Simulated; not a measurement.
# Th4Ge4, PBE: a self-consistent calculation at fixed positions

Program: an electronic-structure code (development build), plane waves with its own PAW datasets. The cell is strained, with displaced atoms. It was generated, and needn't be a real material.

## Input

Lengths are in Å, energies in eV and positions fractional. Keys for the starting density, mixing and convergence are left out.

```yaml
crystal:
  lattice:
    - [-2.876392, -0.053649, 2.919386]
    - [2.943834, -6.040854, 3.094126]
    - [3.06461, 6.054333, 3.000307]
  atoms:
    - { symbol: Th, position: [0.086547, 0.257647, 0.788744] }
    - { symbol: Th, position: [0.956626, 0.760719, 0.226925] }
    - { symbol: Th, position: [0.498215, 0.238555, 0.274456] }
    - { symbol: Th, position: [0.475143, 0.775605, 0.785264] }
    - { symbol: Ge, position: [0.97025, 0.000906, 0.03205] }
    - { symbol: Ge, position: [0.981886, 0.507333, 0.522022] }
    - { symbol: Ge, position: [0.507698, 0.965223, 0.525775] }
    - { symbol: Ge, position: [0.538517, 0.474406, 0.957137] }
kpoints:
  mp_grid: { grid: [5, 3, 3], shift: [0.0, 0.5, 0.0] }
magnetization:
  spin_polarized: false
scf:
  occupations: { method: fermi_dirac }
  lower_state_search: "off"
hamiltonian:
  pseudopotentials: { kind: paw }
  xc: pbe
basis:
  ecutwfc: 420
```

## Result

- Free energy: -70117.7246 eV per cell, -8764.7156 eV per atom (its zero depends on the PAW datasets)
- Energy extrapolated to zero smearing: -70117.6493 eV per cell
- Valence electrons: 104
- k-points at the start of the run: 23
- Spin: not polarised

Electrons near each atom are the smooth valence density's integral over a sphere (radii in Å: Th 1.40, Ge 1.40). The spheres may overlap, only waves up to 11 Å⁻¹ are summed, and the values aren't ionic charges.

| Atom | Electrons |
|---|---|
| Th 1 | 8.67 |
| Th 2 | 8.57 |
| Th 3 | 8.50 |
| Th 4 | 8.60 |
| Ge 5 | 13.48 |
| Ge 6 | 13.01 |
| Ge 7 | 13.16 |
| Ge 8 | 13.41 |

Long-wave Fourier components of the smooth valence density, as its integral over the cell times exp(-iG·r), in electrons:

| h k l | d, Å | Re | Im |
|---|---|---|---|
| 0 0 1 | 6.997 | 3.88 | 4.48 |
| 0 1 0 | 6.974 | 2.26 | 1.16 |
| 0 1 -1 | 6.046 | 0.79 | 2.99 |
| 0 1 1 | 4.279 | 0.80 | -8.40 |
| 1 0 0 | 4.097 | -0.98 | 4.08 |
| 0 1 -2 | 3.651 | -6.07 | 11.1 |
| 0 2 -1 | 3.642 | 1.58 | -3.50 |
| 1 1 0 | 3.574 | -4.44 | -0.74 |
| 1 0 -1 | 3.540 | -2.39 | 7.78 |
| 1 0 1 | 3.531 | 5.94 | -3.58 |
| 0 0 2 | 3.498 | 20.5 | -0.36 |
| 1 -1 0 | 3.492 | 1.72 | -1.49 |
| 0 2 0 | 3.487 | 21.2 | 8.85 |
| 1 1 -1 | 3.433 | 20.9 | 5.14 |

This state isn't known to be the ground state.
